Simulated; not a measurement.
# In2Ge2O7, r2SCAN: a self-consistent calculation at fixed positions

Program: an electronic-structure code (development build), plane waves with its own PAW datasets. The cell is strained, with displaced atoms. It was generated, and needn't be a real material.

## Input

Lengths are in Å, energies in eV and positions fractional. Keys for the starting density, mixing and convergence are left out.

```yaml
crystal:
  lattice:
    - [3.245683, 4.232307, 0.05351]
    - [3.264854, -4.246832, -0.022062]
    - [1.01988, -0.043686, -4.681509]
  atoms:
    - { symbol: In, position: [0.304883, 0.690167, 0.002321] }
    - { symbol: In, position: [0.688908, 0.321342, 0.986198] }
    - { symbol: Ge, position: [0.23, 0.241126, 0.606323] }
    - { symbol: Ge, position: [0.766578, 0.756786, 0.407346] }
    - { symbol: O, position: [0.987722, 0.996381, 0.50296] }
    - { symbol: O, position: [0.400645, 0.406421, 0.272232] }
    - { symbol: O, position: [0.609826, 0.605825, 0.721383] }
    - { symbol: O, position: [0.400699, 0.071496, 0.789025] }
    - { symbol: O, position: [0.930718, 0.59203, 0.21093] }
    - { symbol: O, position: [0.590395, 0.918526, 0.219012] }
    - { symbol: O, position: [0.085474, 0.40666, 0.790682] }
kpoints:
  mp_grid: { grid: [4, 4, 4], shift: [0.0, 0.0, 0.0] }
magnetization:
  spin_polarized: false
scf:
  occupations: { method: fermi_dirac, width: 0.0229 }
  lower_state_search: "off"
hamiltonian:
  pseudopotentials: { kind: paw }
  xc: r2scan
basis:
  ecutwfc: 500
```

## Result

- Free energy: -23809.8564 eV per cell, -2164.5324 eV per atom (its zero depends on the PAW datasets)
- Energy extrapolated to zero smearing: -23809.8564 eV per cell
- Valence electrons: 96
- k-points at the start of the run: 36
- Spin: not polarised

Electrons near each atom are the smooth valence density's integral over a sphere (radii in Å: In 1.40, Ge 1.40, O 0.95). The spheres may overlap, only waves up to 11 Å⁻¹ are summed, and the values aren't ionic charges.

| Atom | Electrons |
|---|---|
| In 1 | 11.85 |
| In 2 | 11.74 |
| Ge 3 | 15.84 |
| Ge 4 | 16.22 |
| O 5 | 5.98 |
| O 6 | 5.91 |
| O 7 | 6.02 |
| O 8 | 5.91 |
| O 9 | 5.91 |
| O 10 | 5.88 |
| O 11 | 5.98 |

Long-wave Fourier components of the smooth valence density, as its integral over the cell times exp(-iG·r), in electrons:

| h k l | d, Å | Re | Im |
|---|---|---|---|
| 0 1 0 | 5.093 | -9.82 | 1.07 |
| 1 0 0 | 5.090 | -7.23 | -0.14 |
| 0 0 1 | 4.686 | -0.92 | 1.44 |
| 1 -1 0 | 4.239 | 14.4 | 0.01 |
| 0 1 1 | 3.800 | 5.37 | -0.32 |
| 1 0 1 | 3.751 | 3.75 | -1.34 |
| 1 0 -1 | 3.208 | -25.0 | -1.72 |
| 1 1 0 | 3.184 | -15.0 | -0.42 |
| 0 1 -1 | 3.179 | -26.6 | -0.87 |
| 1 -1 -1 | 3.172 | -35.4 | -1.81 |
| 1 -1 1 | 3.116 | -34.5 | -0.16 |
| 1 1 1 | 2.933 | 32.7 | -0.89 |
| 1 -2 0 | 2.584 | 8.44 | 0.97 |
| 2 -1 0 | 2.583 | 11.9 | 1.68 |

This state isn't known to be the ground state.
